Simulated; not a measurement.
# P2Cu2Sn, PBE: a self-consistent calculation at fixed positions

Program: an electronic-structure code (development build), plane waves with its own PAW datasets. The cell is a known structure type with other elements put in, then strained and with its atoms displaced. It was generated, and needn't be a real material.

## Input

Lengths are in Å, energies in eV and positions fractional. Keys for the starting density, mixing and convergence are left out.

```yaml
crystal:
  lattice:
    - [1.973575, 3.413577, -0.013684]
    - [-1.989154, 3.422572, 0.004765]
    - [-0.029629, -0.008269, 6.373283]
  atoms:
    - { symbol: P, position: [0.375018, 0.22919, 0.307808] }
    - { symbol: P, position: [0.677713, 0.597697, 0.720504] }
    - { symbol: Cu, position: [0.299723, 0.211458, 0.691469] }
    - { symbol: Cu, position: [0.634908, 0.671477, 0.338727] }
    - { symbol: Sn, position: [0.925965, 0.005203, 0.950678] }
kpoints:
  mp_grid: { grid: [5, 5, 3], shift: [0.5, 0.5, 0.5] }
magnetization:
  spin_polarized: false
scf:
  occupations: { method: fermi_dirac }
  lower_state_search: "off"
hamiltonian:
  pseudopotentials: { kind: paw }
  xc: pbe
basis:
  ecutwfc: 420
```

## Result

- Free energy: -20784.0816 eV per cell, -4156.8163 eV per atom (its zero depends on the PAW datasets)
- Energy extrapolated to zero smearing: -20784.0458 eV per cell
- Valence electrons: 62
- k-points at the start of the run: 38
- Spin: not polarised

Electrons near each atom are the smooth valence density's integral over a sphere (radii in Å: P 1.39, Cu 1.40, Sn 1.40). The spheres may overlap, only waves up to 11 Å⁻¹ are summed, and the values aren't ionic charges.

| Atom | Electrons |
|---|---|
| P 1 | 4.96 |
| P 2 | 4.98 |
| Cu 3 | 19.07 |
| Cu 4 | 18.96 |
| Sn 5 | 12.26 |

Long-wave Fourier components of the smooth valence density, as its integral over the cell times exp(-iG·r), in electrons:

| h k l | d, Å | Re | Im |
|---|---|---|---|
| 0 0 1 | 6.373 | -6.43 | 5.31 |
| 0 1 0 | 3.435 | 3.91 | -2.56 |
| 1 0 0 | 3.421 | -9.39 | 1.35 |
| 1 1 0 | 3.418 | -14.6 | -10.4 |
| 0 0 2 | 3.187 | -14.1 | 8.97 |
| 0 1 1 | 3.032 | 31.9 | 8.36 |
| 1 0 -1 | 3.026 | -4.06 | -3.81 |
| 1 1 -1 | 3.015 | 26.3 | 16.0 |
| 0 1 -1 | 3.015 | -11.2 | -11.4 |
| 1 1 1 | 3.009 | 4.69 | 4.03 |
| 1 0 1 | 3.003 | 32.5 | 9.45 |
| 0 1 2 | 2.344 | -11.4 | 0.85 |
| 1 0 -2 | 2.343 | 29.7 | 8.77 |
| 1 1 -2 | 2.334 | 7.55 | -0.33 |

This state isn't known to be the ground state.
